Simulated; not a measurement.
# O6W2, PBE +U with spin-orbit coupling: a self-consistent calculation at fixed positions

Program: an electronic-structure code (development build), plane waves with its own PAW datasets. The cell is strained, with displaced atoms. It was generated, and needn't be a real material.

## Input

Lengths are in Å, energies in eV and positions fractional. Keys for the starting density, mixing and convergence are left out.

```yaml
crystal:
  lattice:
    - [5.67516356, 0.0540432, 0.03244432]
    - [0.0540432, 5.51811103, 0.06315132]
    - [0.0218611, 0.04255158, 3.74607739]
  atoms:
    - { symbol: O, position: [0.27731563, 0.24914558, 0.49130374] }
    - { symbol: O, position: [0.76213247, 0.73984883, 0.54186759] }
    - { symbol: W, position: [0.2412217, 0.26962358, 0.92684791], spin: 1, spin_axis: [0.00584, 0.01136, 0.99992] }
    - { symbol: W, position: [0.74857796, 0.75209735, 0.05362075], spin: 1, spin_axis: [0.00584, 0.01136, 0.99992] }
    - { symbol: O, position: [0.99687675, 0.01995026, 0.99501515] }
    - { symbol: O, position: [0.508575, 0.98317073, 0.00798927] }
    - { symbol: O, position: [0.49220206, 0.488944, 0.96738914] }
    - { symbol: O, position: [0.98898883, 0.49844384, 0.98014322] }
kpoints:
  mp_grid: { grid: [3, 3, 5], shift: [0.5, 0.0, 0.5] }
magnetization:
  noncollinear: true
  spin_orbit: true
scf:
  occupations: { method: gaussian, width: 0.0248 }
hamiltonian:
  pseudopotentials: { kind: paw_fr }
  xc: pbe
  hubbard:
    projectors: all-electron-ortho-atomic
    sites: [{ species: W, l: d, u: 2.28, j: 0.67 }]
basis:
  ecutwfc: 420
```

## Result

- Free energy: -24220.7076 eV per cell, -3027.5884 eV per atom (its zero depends on the PAW datasets)
- Energy extrapolated to zero smearing: -24220.7076 eV per cell
- Valence electrons: 64
- k-points at the start of the run: 45
- Spin: spinor wavefunctions, with every site's spin moment under 0.01 μB

Electrons near each atom are the smooth valence density's integral over a sphere (radii in Å: O 0.95, W 1.40). The spheres may overlap, only waves up to 11 Å⁻¹ are summed, and the values aren't ionic charges.

| Atom | Electrons |
|---|---|
| O 1 | 5.96 |
| O 2 | 5.85 |
| W 3 | 13.62 |
| W 4 | 13.17 |
| O 5 | 5.66 |
| O 6 | 5.70 |
| O 7 | 5.70 |
| O 8 | 5.77 |

Eigenvalues of the Hubbard occupation matrices (spin and orbital together):

- W 3 5d: 0.34 0.34 0.35 0.35 0.36 0.36 0.39 0.39 0.40 0.40
- W 4 5d: 0.33 0.33 0.35 0.35 0.36 0.36 0.38 0.38 0.40 0.40

Long-wave Fourier components of the smooth valence density, as its integral over the cell times exp(-iG·r), in electrons:

| h k l | d, Å | Re | Im |
|---|---|---|---|
| 1 0 0 | 5.674 | -0.01 | 0.63 |
| 0 1 0 | 5.516 | -1.55 | -0.47 |
| 1 1 0 | 3.994 | -28.2 | 0.98 |
| 1 -1 0 | 3.918 | 27.7 | 1.39 |
| 0 0 1 | 3.745 | 25.9 | 3.61 |
| 1 0 1 | 3.142 | 5.20 | 1.19 |
| 0 1 1 | 3.132 | 4.01 | -2.04 |
| 1 0 -1 | 3.110 | -3.49 | 0.49 |
| 0 1 -1 | 3.066 | -4.73 | 2.17 |
| 2 0 0 | 2.837 | -4.38 | 1.93 |
| 1 1 1 | 2.765 | -3.85 | -1.76 |
| 0 2 0 | 2.758 | -4.46 | 1.76 |
| 1 -1 -1 | 2.719 | 3.59 | 1.18 |
| 1 1 -1 | 2.699 | -3.23 | 0.14 |

This state isn't known to be the ground state.
